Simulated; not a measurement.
# Sb2Te2Mo2, PBE with spin-orbit coupling: a self-consistent calculation at fixed positions

Program: an electronic-structure code (development build), plane waves with its own PAW datasets. The cell is a known structure type with other elements put in, at an estimated volume. It was generated, and needn't be a real material.

## Input

Lengths are in Å, energies in eV and positions fractional. Keys for the starting density, mixing and convergence are left out.

```yaml
crystal:
  lattice:
    - [6.89886104, 0.0, 0.0]
    - [0.37284869, 5.43624865, 3.58288784]
    - [-1.07370749, -0.92566889, 3.58288784]
  atoms:
    - { symbol: Sb, position: [0.75337, 0.51507, 0.61913] }
    - { symbol: Sb, position: [0.24663, 0.48493, 0.38087] }
    - { symbol: Te, position: [0.09445, 0.25352, 0.92048] }
    - { symbol: Te, position: [0.90555, 0.74648, 0.07952] }
    - { symbol: Mo, position: [0.63647, 0.20036, 0.21804], spin: 2, spin_axis: [-0.27866, -0.24024, 0.92986] }
    - { symbol: Mo, position: [0.36353, 0.79964, 0.78196], spin: -2, spin_axis: [-0.27866, -0.24024, 0.92986] }
kpoints:
  mp_grid: { grid: [3, 3, 5], shift: [0.0, 0.0, 0.5] }
magnetization:
  noncollinear: true
  spin_orbit: true
scf:
  occupations: { method: fermi_dirac }
hamiltonian:
  pseudopotentials: { kind: paw_fr }
  xc: pbe
basis:
  ecutwfc: 420
```

## Result

- Free energy: -36843.6270 eV per cell, -6140.6045 eV per atom (its zero depends on the PAW datasets)
- Energy extrapolated to zero smearing: -36843.5545 eV per cell
- Valence electrons: 90
- k-points at the start of the run: 45
- Spin: spinor wavefunctions
- Total spin moment of the cell: about (0.0, 0.0, 0.0) μB

Electrons near each atom are the smooth valence density's integral over a sphere (radii in Å: Sb 1.40, Te 1.40, Mo 1.40). The spheres may overlap, only waves up to 11 Å⁻¹ are summed, and the values aren't ionic charges. The spin moments are the program's own, under a smooth weight round each atom that overlaps its neighbours', so an atom can show some of a neighbour's spin and they needn't add up to the total.

| Atom | Electrons | Spin moment (x, y, z), μB |
|---|---|---|
| Sb 1 | 13.36 | -0.01, -0.01, 0.01 |
| Sb 2 | 13.36 | 0.01, 0.01, -0.01 |
| Te 3 | 14.30 | 0.02, 0.02, -0.05 |
| Te 4 | 14.30 | -0.02, -0.02, 0.05 |
| Mo 5 | 12.18 | -0.67, -0.81, 1.99 |
| Mo 6 | 12.18 | 0.67, 0.81, -1.99 |

Long-wave Fourier components of the smooth valence density, as its integral over the cell times exp(-iG·r), in electrons:

| h k l | d, Å | Re | Im |
|---|---|---|---|
| 1 0 0 | 6.549 | 7.86 | 0.00 |
| 0 1 0 | 6.160 | -19.0 | 0.00 |
| 1 1 0 | 4.871 | -6.00 | 0.00 |
| 1 -1 0 | 4.181 | -4.08 | 0.00 |
| 1 0 -1 | 3.583 | 7.65 | 0.00 |
| 0 1 1 | 3.583 | 7.65 | 0.00 |
| 0 0 1 | 3.501 | 7.56 | 0.00 |
| 1 -1 -1 | 3.498 | 7.54 | 0.00 |
| 2 0 0 | 3.274 | -13.7 | 0.00 |
| 2 1 0 | 3.092 | -15.5 | 0.00 |
| 0 2 0 | 3.080 | -14.2 | 0.00 |
| 1 2 0 | 2.966 | 3.40 | 0.00 |
| 1 1 1 | 2.878 | 24.7 | 0.00 |
| 2 0 -1 | 2.877 | 24.7 | 0.00 |

This state isn't known to be the ground state.
